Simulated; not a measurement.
# As4Nd2, r2SCAN +U: a self-consistent calculation at fixed positions

Program: an electronic-structure code (development build), plane waves with its own PAW datasets. The cell is a known structure type with other elements put in, at an estimated volume. It was generated, and needn't be a real material.

## Input

Lengths are in Å, energies in eV and positions fractional. Keys for the starting density, mixing and convergence are left out.

```yaml
crystal:
  lattice:
    - [0.0, 4.351236, 0.0]
    - [4.351236, 0.0, 0.0]
    - [2.175618, 2.175618, -7.176206]
  atoms:
    - { symbol: As, position: [0.416, 0.416, 0.168] }
    - { symbol: As, position: [0.166, 0.666, 0.668] }
    - { symbol: As, position: [0.334, 0.834, 0.332] }
    - { symbol: As, position: [0.584, 0.584, 0.832] }
    - { symbol: Nd, position: [0.0, 0.0, 0.0] }
    - { symbol: Nd, position: [0.75, 0.25, 0.5] }
kpoints:
  mp_grid: { grid: [4, 4, 3], shift: [0.0, 0.0, 0.0] }
magnetization:
  spin_polarized: false
scf:
  occupations: { method: gaussian, width: 0.0953 }
hamiltonian:
  pseudopotentials: { kind: paw }
  xc: r2scan
  hubbard:
    projectors: all-electron-ortho-atomic
    sites: [{ species: Nd, l: f, u: 6.5, j: 0.47 }]
basis:
  ecutwfc: 500
```

## Result

- Free energy: -34143.4145 eV per cell, -5690.5691 eV per atom (its zero depends on the PAW datasets)
- Energy extrapolated to zero smearing: -34143.4040 eV per cell
- Valence electrons: 88
- k-points at the start of the run: 26 (the crystal's symmetry wasn't imposed)
- Spin: not polarised

Electrons near each atom are the smooth valence density's integral over a sphere (radii in Å: As 1.40, Nd 1.40). The spheres may overlap, only waves up to 11 Å⁻¹ are summed, and the values aren't ionic charges.

| Atom | Electrons |
|---|---|
| As 1 | 14.33 |
| As 2 | 14.33 |
| As 3 | 14.33 |
| As 4 | 14.33 |
| Nd 5 | 11.61 |
| Nd 6 | 11.61 |

Eigenvalues of the Hubbard occupation matrices (for one spin):

- Nd 5 4f: 0.00 0.00 0.00 0.00 0.00 0.86 0.97
- Nd 6 4f: 0.00 0.00 0.00 0.00 0.00 0.86 0.97

Long-wave Fourier components of the smooth valence density, as its integral over the cell times exp(-iG·r), in electrons:

| h k l | d, Å | Re | Im |
|---|---|---|---|
| 0 1 0 | 4.164 | -11.6 | 11.6 |
| 0 1 1 | 4.164 | -11.6 | -11.6 |
| 1 0 0 | 4.164 | -11.6 | -11.6 |
| 1 0 1 | 4.164 | -11.6 | 11.6 |
| 0 0 2 | 3.588 | -6.96 | 0.00 |
| 0 1 2 | 3.219 | 7.46 | -7.47 |
| 0 1 -1 | 3.219 | 7.46 | 7.46 |
| 1 0 2 | 3.219 | 7.47 | 7.46 |
| 1 0 -1 | 3.219 | 7.46 | -7.46 |
| 1 1 0 | 2.828 | 31.3 | 0.01 |
| 1 1 2 | 2.828 | 31.3 | 0.00 |
| 1 -1 1 | 2.828 | 31.4 | 0.00 |
| 1 -1 -1 | 2.828 | 31.4 | 0.00 |
| 0 1 3 | 2.396 | 19.7 | 19.8 |

A later search on this cell and these settings reached a lower state, so the state above isn't the ground state.
